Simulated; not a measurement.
# Sn2S4, PBE: a self-consistent calculation at fixed positions

Program: an electronic-structure code (development build), plane waves with its own PAW datasets. The cell is strained, with displaced atoms. It was generated, and needn't be a real material.

## Input

Lengths are in Å, energies in eV and positions fractional. Keys for the starting density, mixing and convergence are left out.

```yaml
crystal:
  lattice:
    - [5.35712, 2.970371, 0.051651]
    - [-1.863878, 3.105768, -0.012789]
    - [3.659694, -0.061843, 5.300566]
  atoms:
    - { symbol: Sn, position: [0.967468, 0.975323, 0.030242] }
    - { symbol: Sn, position: [0.532978, 0.397138, 0.968255] }
    - { symbol: S, position: [0.197879, 0.106312, 0.268751] }
    - { symbol: S, position: [0.718218, 0.523176, 0.284543] }
    - { symbol: S, position: [0.31697, 0.324448, 0.717513] }
    - { symbol: S, position: [0.820324, 0.818312, 0.722144] }
kpoints:
  mp_grid: { grid: [4, 5, 4], shift: [0.5, 0.0, 0.5] }
magnetization:
  spin_polarized: false
scf:
  occupations: { method: methfessel_paxton, width: 0.0117 }
  lower_state_search: "off"
hamiltonian:
  pseudopotentials: { kind: paw }
  xc: pbe
basis:
  ecutwfc: 420
```

## Result

- Free energy: -15656.6667 eV per cell, -2609.4444 eV per atom (its zero depends on the PAW datasets)
- Energy extrapolated to zero smearing: -15656.6667 eV per cell
- Valence electrons: 52
- k-points at the start of the run: 40
- Spin: not polarised

Electrons near each atom are the smooth valence density's integral over a sphere (radii in Å: Sn 1.40, S 1.32). The spheres may overlap, only waves up to 11 Å⁻¹ are summed, and the values aren't ionic charges.

| Atom | Electrons |
|---|---|
| Sn 1 | 12.56 |
| Sn 2 | 12.39 |
| S 3 | 5.35 |
| S 4 | 5.55 |
| S 5 | 5.31 |
| S 6 | 5.47 |

Long-wave Fourier components of the smooth valence density, as its integral over the cell times exp(-iG·r), in electrons:

| h k l | d, Å | Re | Im |
|---|---|---|---|
| 1 0 1 | 5.332 | 0.20 | -0.59 |
| 0 0 1 | 5.268 | 18.9 | 0.07 |
| 1 0 0 | 5.254 | 0.65 | 4.56 |
| 0 1 -1 | 3.431 | 2.41 | -1.19 |
| 0 1 0 | 3.416 | 0.93 | -5.49 |
| 1 -1 1 | 3.164 | 9.16 | -3.24 |
| 1 1 0 | 3.070 | 10.9 | 5.28 |
| 1 0 2 | 3.069 | -1.07 | -2.95 |
| 2 0 1 | 3.061 | 10.8 | 0.79 |
| 1 0 -1 | 3.024 | 0.03 | 6.54 |
| 1 -1 2 | 2.730 | 8.17 | -3.49 |
| 1 -1 0 | 2.695 | 18.9 | -8.31 |
| 2 0 2 | 2.666 | 22.3 | -1.07 |
| 1 1 1 | 2.656 | 6.32 | 3.60 |

This state isn't known to be the ground state.
